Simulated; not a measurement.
# Ni4As8, r2SCAN: a self-consistent calculation at fixed positions

Program: an electronic-structure code (development build), plane waves with its own PAW datasets. The cell is a slab in vacuum. It was generated, and needn't be a real material.

## Input

Lengths are in Å, energies in eV and positions fractional. Keys for the starting density, mixing and convergence are left out.

```yaml
crystal:
  lattice:
    - [5.80364, 0.0, 0.0]
    - [-0.145849, -5.864375, 0.0]
    - [0.0, 0.0, 21.44346497]
  atoms:
    - { symbol: Ni, position: [0.998546, 0.992623, 0.42758976] }
    - { symbol: Ni, position: [0.513912, 0.008227, 0.57639214] }
    - { symbol: Ni, position: [0.038628, 0.502502, 0.57020803] }
    - { symbol: Ni, position: [0.553102, 0.493599, 0.4195328] }
    - { symbol: As, position: [0.440286, 0.409089, 0.53604575] }
    - { symbol: As, position: [0.911132, 0.650526, 0.45836287] }
    - { symbol: As, position: [0.617649, 0.12058, 0.39639116] }
    - { symbol: As, position: [0.118741, 0.851407, 0.59614022] }
    - { symbol: As, position: [0.673148, 0.61291, 0.60360884] }
    - { symbol: As, position: [0.119952, 0.392564, 0.39821045] }
    - { symbol: As, position: [0.407225, 0.912579, 0.45207752] }
    - { symbol: As, position: [0.887514, 0.148956, 0.52859987] }
kpoints:
  mp_grid: { grid: [3, 3, 1], shift: [0.5, 0.0, 0.0] }
magnetization:
  spin_polarized: false
scf:
  occupations: { method: fermi_dirac }
  lower_state_search: "off"
hamiltonian:
  pseudopotentials: { kind: paw }
  xc: r2scan
efield:
  axis: 3
  dipole_correction: true
  amplitude: -0.212
basis:
  ecutwfc: 500
```

## Result

- Free energy: -62293.3293 eV per cell, -5191.1108 eV per atom (its zero depends on the PAW datasets)
- Energy extrapolated to zero smearing: -62293.1782 eV per cell
- Valence electrons: 192
- k-points at the start of the run: 5
- Spin: not polarised

Electrons near each atom are the smooth valence density's integral over a sphere (radii in Å: Ni 1.38, As 1.40). The spheres may overlap, only waves up to 11 Å⁻¹ are summed, and the values aren't ionic charges.

| Atom | Electrons |
|---|---|
| Ni 1 | 17.87 |
| Ni 2 | 17.40 |
| Ni 3 | 17.89 |
| Ni 4 | 17.57 |
| As 5 | 14.08 |
| As 6 | 14.27 |
| As 7 | 14.41 |
| As 8 | 14.06 |
| As 9 | 14.09 |
| As 10 | 13.96 |
| As 11 | 14.29 |
| As 12 | 13.99 |

Long-wave Fourier components of the smooth valence density, as the integral over the cell of the density times exp(-iG·r), in electrons:

| h k l | d, Å | Re | Im |
|---|---|---|---|
| 0 0 1 | 21.444 | -169 | -3.25 |
| 0 0 2 | 10.722 | 109 | 5.06 |
| 0 0 3 | 7.148 | -33.4 | -4.67 |
| 0 1 0 | 5.864 | -2.66 | 1.26 |
| 1 0 0 | 5.802 | 1.86 | 9.07 |
| 0 1 1 | 5.657 | -11.1 | -3.24 |
| 0 1 -1 | 5.657 | 14.9 | 1.54 |
| 1 0 1 | 5.601 | -1.41 | -6.87 |
| 1 0 -1 | 5.601 | -3.25 | -8.68 |
| 0 0 4 | 5.361 | -33.6 | 2.33 |
| 0 1 2 | 5.145 | 17.7 | 4.13 |
| 0 1 -2 | 5.145 | -17.7 | -4.79 |
| 1 0 2 | 5.103 | 1.37 | 3.36 |
| 1 0 -2 | 5.103 | 5.55 | 5.74 |

This state isn't known to be the ground state. Spin polarisation was switched off, and a magnetic state may lie much lower.
